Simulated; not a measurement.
# YHg, r2SCAN: a self-consistent calculation at fixed positions

Program: an electronic-structure code (development build), plane waves with its own PAW datasets. The cell matches entry 1523310 of the Crystallography Open Database, at 1.036 times its volume per atom.

## Input

Lengths are in Å, energies in eV and positions fractional. Keys for the starting density, mixing and convergence are left out.

```yaml
crystal:
  lattice:
    - [3.72603, 0.0, 0.0]
    - [0.0, 3.72603, 0.0]
    - [0.0, 0.0, 3.72603]
  atoms:
    - { symbol: "Y", position: [0.5, 0.5, 0.5] }
    - { symbol: Hg, position: [0.0, 0.0, 0.0] }
kpoints:
  mp_grid: { grid: [5, 5, 5], shift: [0.0, 0.0, 0.0] }
magnetization:
  spin_polarized: false
scf:
  occupations: { method: fermi_dirac }
  lower_state_search: "off"
hamiltonian:
  pseudopotentials: { kind: paw }
  xc: r2scan
basis:
  ecutwfc: 500
```

## Result

- Free energy: -17688.7093 eV per cell, -8844.3547 eV per atom (its zero depends on the PAW datasets)
- Energy extrapolated to zero smearing: -17688.6701 eV per cell
- Valence electrons: 31
- k-points at the start of the run: 10
- Spin: not polarised

Electrons near each atom are the smooth valence density's integral over a sphere (radii in Å: Y 1.40, Hg 1.40). The spheres may overlap, only waves up to 11 Å⁻¹ are summed, and the values aren't ionic charges.

| Atom | Electrons |
|---|---|
| Y 1 | 8.76 |
| Hg 2 | 18.70 |

Long-wave Fourier components of the smooth valence density, as its integral over the cell times exp(-iG·r), in electrons:

| h k l | d, Å | Re | Im |
|---|---|---|---|
| 0 0 1 | 3.726 | 8.18 | 0.00 |
| 0 1 0 | 3.726 | 8.18 | 0.00 |
| 1 0 0 | 3.726 | 8.18 | 0.00 |
| 0 1 1 | 2.635 | 15.4 | 0.00 |
| 0 1 -1 | 2.635 | 15.4 | 0.00 |
| 1 0 1 | 2.635 | 15.4 | 0.00 |
| 1 0 -1 | 2.635 | 15.4 | 0.00 |
| 1 1 0 | 2.635 | 15.4 | 0.00 |
| 1 -1 0 | 2.635 | 15.4 | 0.00 |
| 1 1 1 | 2.151 | 5.22 | 0.00 |
| 1 1 -1 | 2.151 | 5.22 | 0.00 |
| 1 -1 1 | 2.151 | 5.22 | 0.00 |
| 1 -1 -1 | 2.151 | 5.22 | 0.00 |
| 0 0 2 | 1.863 | 9.30 | 0.00 |

This state isn't known to be the ground state.
